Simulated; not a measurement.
# YOs2Si2, a composed functional: a self-consistent calculation at fixed positions

Program: an electronic-structure code (development build), plane waves with its own PAW datasets. The cell is strained, with displaced atoms. It was generated, and needn't be a real material.

## Input

Lengths are in Å, energies in eV and positions fractional. Keys for the starting density, mixing and convergence are left out.

```yaml
crystal:
  lattice:
    - [-0.027726, 4.12553, -0.009134]
    - [4.1449, -0.027726, -0.012244]
    - [2.072933, 2.059605, -4.91595]
  atoms:
    - { symbol: "Y", position: [0.936811, 0.036988, 0.013271] }
    - { symbol: Os, position: [0.769771, 0.276542, 0.482667] }
    - { symbol: Os, position: [0.27215, 0.707002, 0.55832] }
    - { symbol: Si, position: [0.291622, 0.371578, 0.272184] }
    - { symbol: Si, position: [0.586252, 0.595932, 0.788975] }
kpoints:
  mp_grid: { grid: [5, 5, 4], shift: [0.0, 0.0, 0.5] }
magnetization:
  spin_polarized: false
scf:
  occupations: { method: fermi_dirac }
  lower_state_search: "off"
hamiltonian:
  pseudopotentials: { kind: paw }
  xc: { exchange: { pbe: 0.37, rpw86: 0.63 }, correlation: pbe }
basis:
  ecutwfc: 420
```

## Result

- Free energy: -28024.4006 eV per cell, -5604.8801 eV per atom (its zero depends on the PAW datasets)
- Energy extrapolated to zero smearing: -28024.3501 eV per cell
- Valence electrons: 51
- k-points at the start of the run: 50
- Spin: not polarised

Electrons near each atom are the smooth valence density's integral over a sphere (radii in Å: Y 1.40, Os 1.40, Si 1.40). The spheres may overlap, only waves up to 11 Å⁻¹ are summed, and the values aren't ionic charges.

| Atom | Electrons |
|---|---|
| Y 1 | 8.94 |
| Os 2 | 15.27 |
| Os 3 | 15.17 |
| Si 4 | 4.57 |
| Si 5 | 4.30 |

Long-wave Fourier components of the smooth valence density, as its integral over the cell times exp(-iG·r), in electrons:

| h k l | d, Å | Re | Im |
|---|---|---|---|
| 0 0 1 | 4.905 | -16.5 | 2.49 |
| 0 1 1 | 3.826 | 3.33 | -1.83 |
| 0 1 0 | 3.810 | -1.24 | -2.12 |
| 1 0 1 | 3.809 | 8.62 | 0.05 |
| 1 0 0 | 3.797 | 4.01 | 1.79 |
| 1 -1 0 | 2.944 | -11.0 | 6.95 |
| 1 1 1 | 2.904 | -10.3 | 4.79 |
| 0 1 2 | 2.575 | 8.67 | -2.74 |
| 1 0 2 | 2.568 | -1.70 | 3.78 |
| 0 1 -1 | 2.560 | 11.6 | 0.82 |
| 1 0 -1 | 2.557 | 1.07 | 2.60 |
| 1 -1 -1 | 2.525 | 17.8 | 1.72 |
| 1 -1 1 | 2.523 | 16.4 | -1.95 |
| 1 1 2 | 2.507 | 17.6 | -4.74 |

This state isn't known to be the ground state.
